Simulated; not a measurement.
# B4Li4Cu4, r2SCAN: a self-consistent calculation at fixed positions

Program: an electronic-structure code (development build), plane waves with its own PAW datasets. The cell is a known structure type with other elements put in, at an estimated volume. It was generated, and needn't be a real material.

## Input

Lengths are in Å, energies in eV and positions fractional. Keys for the starting density, mixing and convergence are left out.

```yaml
crystal:
  lattice:
    - [6.729167, 0.0, 0.0]
    - [0.0, 3.296536, 0.0]
    - [0.0, 0.0, 4.713443]
  atoms:
    - { symbol: B, position: [0.1442, 0.25, 0.0203] }
    - { symbol: B, position: [0.3558, 0.75, 0.5203] }
    - { symbol: B, position: [0.6442, 0.25, 0.4797] }
    - { symbol: B, position: [0.8558, 0.75, 0.9797] }
    - { symbol: Li, position: [0.0948, 0.25, 0.5281] }
    - { symbol: Li, position: [0.4052, 0.75, 0.0281] }
    - { symbol: Li, position: [0.5948, 0.25, 0.9719] }
    - { symbol: Li, position: [0.9052, 0.75, 0.4719] }
    - { symbol: Cu, position: [0.3792, 0.25, 0.269] }
    - { symbol: Cu, position: [0.1208, 0.75, 0.769] }
    - { symbol: Cu, position: [0.8792, 0.25, 0.231] }
    - { symbol: Cu, position: [0.6208, 0.75, 0.731] }
kpoints:
  mp_grid: { grid: [3, 6, 4], shift: [0.5, 0.5, 0.0] }
magnetization:
  spin_polarized: false
scf:
  occupations: { method: fermi_dirac }
  lower_state_search: "off"
hamiltonian:
  pseudopotentials: { kind: paw }
  xc: r2scan
basis:
  ecutwfc: 500
```

## Result

- Free energy: -27959.7011 eV per cell, -2329.9751 eV per atom (its zero depends on the PAW datasets)
- Energy extrapolated to zero smearing: -27959.6468 eV per cell
- Valence electrons: 100
- k-points at the start of the run: 18
- Spin: not polarised

Electrons near each atom are the smooth valence density's integral over a sphere (radii in Å: B 1.15, Li 1.40, Cu 1.40). The spheres may overlap, only waves up to 11 Å⁻¹ are summed, and the values aren't ionic charges.

| Atom | Electrons |
|---|---|
| B 1 | 2.88 |
| B 2 | 2.88 |
| B 3 | 2.88 |
| B 4 | 2.88 |
| Li 5 | 4.53 |
| Li 6 | 4.53 |
| Li 7 | 4.53 |
| Li 8 | 4.53 |
| Cu 9 | 19.49 |
| Cu 10 | 19.49 |
| Cu 11 | 19.49 |
| Cu 12 | 19.49 |

Long-wave Fourier components of the smooth valence density, as its integral over the cell times exp(-iG·r), in electrons:

| h k l | d, Å | Re | Im |
|---|---|---|---|
| 1 0 1 | 3.861 | 2.99 | 0.00 |
| 1 0 -1 | 3.861 | 2.99 | 0.00 |
| 2 0 0 | 3.365 | 4.53 | 0.00 |
| 2 0 1 | 2.739 | 55.7 | 0.00 |
| 2 0 -1 | 2.739 | -55.7 | 0.00 |
| 0 1 1 | 2.701 | -54.1 | 0.00 |
| 0 1 -1 | 2.701 | 54.1 | 0.00 |
| 1 1 1 | 2.507 | 4.98 | 0.00 |
| 1 1 -1 | 2.507 | 4.98 | 0.00 |
| 1 -1 1 | 2.507 | -4.98 | 0.00 |
| 1 -1 -1 | 2.507 | -4.98 | 0.00 |
| 0 0 2 | 2.357 | -40.7 | 0.00 |
| 2 1 0 | 2.355 | 41.7 | 0.00 |
| 2 -1 0 | 2.355 | -41.7 | 0.00 |

This state isn't known to be the ground state.
